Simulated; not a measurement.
# Co2Se2, PBE: a self-consistent calculation at fixed positions

Program: an electronic-structure code (development build), plane waves with its own PAW datasets. The cell is a known structure type with other elements put in, then strained and with its atoms displaced. It was generated, and needn't be a real material.

## Input

Lengths are in Å, energies in eV and positions fractional. Keys for the starting density, mixing and convergence are left out.

```yaml
crystal:
  lattice:
    - [3.474253, -0.022201, -0.057444]
    - [-1.756353, 3.051626, 0.060782]
    - [-0.087603, 0.056457, 5.537085]
  atoms:
    - { symbol: Co, position: [0.058293, 0.994748, 0.02002] }
    - { symbol: Co, position: [0.962693, 0.955521, 0.510444] }
    - { symbol: Se, position: [0.350495, 0.681076, 0.283854] }
    - { symbol: Se, position: [0.705326, 0.321424, 0.747795] }
kpoints:
  mp_grid: { grid: [6, 6, 3], shift: [0.0, 0.5, 0.5] }
magnetization:
  spin_polarized: false
scf:
  occupations: { method: fermi_dirac, width: 0.0609 }
  lower_state_search: "off"
hamiltonian:
  pseudopotentials: { kind: paw }
  xc: pbe
basis:
  ecutwfc: 420
```

## Result

- Free energy: -21190.5606 eV per cell, -5297.6401 eV per atom (its zero depends on the PAW datasets)
- Energy extrapolated to zero smearing: -21190.5366 eV per cell
- Valence electrons: 66
- k-points at the start of the run: 54
- Spin: not polarised

Electrons near each atom are the smooth valence density's integral over a sphere (radii in Å: Co 1.39, Se 1.40). The spheres may overlap, only waves up to 11 Å⁻¹ are summed, and the values aren't ionic charges.

| Atom | Electrons |
|---|---|
| Co 1 | 16.73 |
| Co 2 | 17.16 |
| Se 3 | 15.35 |
| Se 4 | 15.27 |

Long-wave Fourier components of the smooth valence density, as the integral over the cell of the density times exp(-iG·r), in electrons:

| h k l | d, Å | Re | Im |
|---|---|---|---|
| 0 0 1 | 5.534 | -3.24 | -0.61 |
| 0 1 0 | 3.040 | 15.6 | 4.02 |
| 1 -1 0 | 3.031 | 10.9 | -3.24 |
| 1 0 0 | 3.000 | 14.6 | 0.10 |
| 0 0 2 | 2.767 | 4.13 | -0.65 |
| 1 -1 -1 | 2.703 | -14.7 | -2.53 |
| 0 1 1 | 2.688 | 19.1 | -5.70 |
| 1 0 -1 | 2.657 | 18.9 | -7.77 |
| 0 1 -1 | 2.642 | -16.3 | -3.68 |
| 1 0 1 | 2.618 | -17.2 | -3.06 |
| 1 -1 1 | 2.617 | 14.5 | -9.01 |
| 1 -1 -2 | 2.084 | 32.4 | -0.23 |
| 0 1 2 | 2.067 | 22.7 | -1.35 |
| 1 0 -2 | 2.052 | 22.5 | 2.50 |

This state isn't known to be the ground state. Spin polarisation was switched off, and a magnetic state may lie much lower.
